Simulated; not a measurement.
# MnI6MoBa2, PBE: a self-consistent calculation at fixed positions

Program: an electronic-structure code (development build), plane waves with its own PAW datasets. The cell is a known structure type with other elements put in, then strained and with its atoms displaced. It was generated, and needn't be a real material.

## Input

Lengths are in Å, energies in eV and positions fractional. Keys for the starting density, mixing and convergence are left out.

```yaml
crystal:
  lattice:
    - [0.055053, 5.606681, 5.541705]
    - [5.565529, 0.041458, 5.555301]
    - [5.570972, 5.62572, 0.036014]
  atoms:
    - { symbol: Mn, position: [0.998107, 0.009483, 0.990036] }
    - { symbol: I, position: [0.729969, 0.265989, 0.263774] }
    - { symbol: I, position: [0.266993, 0.728764, 0.263539] }
    - { symbol: I, position: [0.252499, 0.738421, 0.733674] }
    - { symbol: I, position: [0.73387, 0.265057, 0.733983] }
    - { symbol: I, position: [0.26539, 0.263478, 0.730252] }
    - { symbol: I, position: [0.738315, 0.726993, 0.281833] }
    - { symbol: Mo, position: [0.496593, 0.499988, 0.505741] }
    - { symbol: Ba, position: [0.25674, 0.242617, 0.267957] }
    - { symbol: Ba, position: [0.75563, 0.759246, 0.735438] }
kpoints:
  mp_grid: { grid: [3, 3, 3], shift: [0.0, 0.5, 0.5] }
magnetization:
  spin_polarized: false
scf:
  occupations: { method: fermi_dirac }
  lower_state_search: "off"
hamiltonian:
  pseudopotentials: { kind: paw }
  xc: pbe
basis:
  ecutwfc: 420
```

## Result

- Free energy: -65833.8146 eV per cell, -6583.3815 eV per atom (its zero depends on the PAW datasets)
- Energy extrapolated to zero smearing: -65833.5112 eV per cell
- Valence electrons: 151
- k-points at the start of the run: 14
- Spin: not polarised

Electrons near each atom are the smooth valence density's integral over a sphere (radii in Å: Mn 1.40, I 1.40, Mo 1.40, Ba 1.40). The spheres may overlap, only waves up to 11 Å⁻¹ are summed, and the values aren't ionic charges.

| Atom | Electrons |
|---|---|
| Mn 1 | 14.02 |
| I 2 | 15.18 |
| I 3 | 15.17 |
| I 4 | 15.19 |
| I 5 | 15.19 |
| I 6 | 15.20 |
| I 7 | 15.19 |
| Mo 8 | 13.09 |
| Ba 9 | 7.27 |
| Ba 10 | 7.27 |

Long-wave Fourier components of the smooth valence density, as its integral over the cell times exp(-iG·r), in electrons:

| h k l | d, Å | Re | Im |
|---|---|---|---|
| 1 1 1 | 6.466 | -4.55 | 0.13 |
| 0 0 1 | 6.410 | -10.5 | 1.44 |
| 0 1 0 | 6.402 | -7.11 | -0.95 |
| 1 0 0 | 6.381 | -6.25 | -0.17 |
| 1 0 1 | 5.595 | 40.6 | 1.76 |
| 0 1 1 | 5.540 | 40.5 | 0.57 |
| 1 1 0 | 5.530 | 40.6 | 1.39 |
| 1 1 2 | 3.958 | 7.57 | -3.85 |
| 2 1 1 | 3.941 | 7.42 | 2.24 |
| 1 2 1 | 3.932 | 7.70 | -1.34 |
| 0 1 -1 | 3.925 | 8.27 | -3.50 |
| 1 -1 0 | 3.916 | 7.81 | -1.44 |
| 1 0 -1 | 3.897 | 7.94 | -2.36 |
| 2 1 2 | 3.384 | 5.04 | 1.19 |

This state isn't known to be the ground state.
